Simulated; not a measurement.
# Se4BrGa2, PBE: a self-consistent calculation at fixed positions

Program: an electronic-structure code (development build), plane waves with its own PAW datasets. The cell is a known structure type with other elements put in, at an estimated volume. It was generated, and needn't be a real material.

## Input

Lengths are in Å, energies in eV and positions fractional. Keys for the starting density, mixing and convergence are left out.

```yaml
crystal:
  lattice:
    - [0.0, 5.953811, 0.0]
    - [5.953811, 0.0, 0.0]
    - [2.976906, 2.976906, -5.643324]
  atoms:
    - { symbol: Se, position: [0.382, 0.361, 0.766] }
    - { symbol: Se, position: [0.639, 0.148, 0.234] }
    - { symbol: Se, position: [0.852, 0.873, 0.766] }
    - { symbol: Se, position: [0.127, 0.618, 0.234] }
    - { symbol: Br, position: [0.25, 0.75, 0.5] }
    - { symbol: Ga, position: [0.75, 0.25, 0.5] }
    - { symbol: Ga, position: [0.0, 0.0, 0.0] }
kpoints:
  mp_grid: { grid: [4, 4, 3], shift: [0.0, 0.0, 0.5] }
magnetization:
  spin_polarized: false
scf:
  occupations: { method: fermi_dirac }
  lower_state_search: "off"
hamiltonian:
  pseudopotentials: { kind: paw }
  xc: pbe
basis:
  ecutwfc: 420
```

## Result

- Free energy: -32225.6834 eV per cell, -4603.6691 eV per atom (its zero depends on the PAW datasets)
- Energy extrapolated to zero smearing: -32225.5923 eV per cell
- Valence electrons: 97
- k-points at the start of the run: 26
- Spin: not polarised

Electrons near each atom are the smooth valence density's integral over a sphere (radii in Å: Se 1.40, Br 1.40, Ga 1.40). The spheres may overlap, only waves up to 11 Å⁻¹ are summed, and the values aren't ionic charges.

| Atom | Electrons |
|---|---|
| Se 1 | 14.93 |
| Se 2 | 14.93 |
| Se 3 | 14.93 |
| Se 4 | 14.92 |
| Br 5 | 6.05 |
| Ga 6 | 11.99 |
| Ga 7 | 11.99 |

Long-wave Fourier components of the smooth valence density, as its integral over the cell times exp(-iG·r), in electrons:

| h k l | d, Å | Re | Im |
|---|---|---|---|
| 0 0 1 | 5.643 | 0.37 | 0.00 |
| 0 1 0 | 5.266 | 9.99 | -8.53 |
| 0 1 1 | 5.266 | 9.99 | 8.53 |
| 1 0 0 | 5.266 | 9.99 | 8.54 |
| 1 0 1 | 5.266 | 9.99 | -8.53 |
| 1 1 1 | 4.210 | -4.50 | 0.00 |
| 1 -1 0 | 4.210 | -4.50 | 0.00 |
| 1 1 0 | 3.374 | 22.5 | 46.1 |
| 1 -1 1 | 3.374 | 22.5 | 46.1 |
| 1 -1 -1 | 3.374 | 22.5 | -46.1 |
| 1 1 2 | 3.374 | 22.5 | -46.1 |
| 0 1 2 | 3.180 | 9.90 | -3.78 |
| 0 1 -1 | 3.180 | 9.90 | 3.78 |
| 1 0 2 | 3.180 | 9.90 | 3.78 |

This state isn't known to be the ground state.
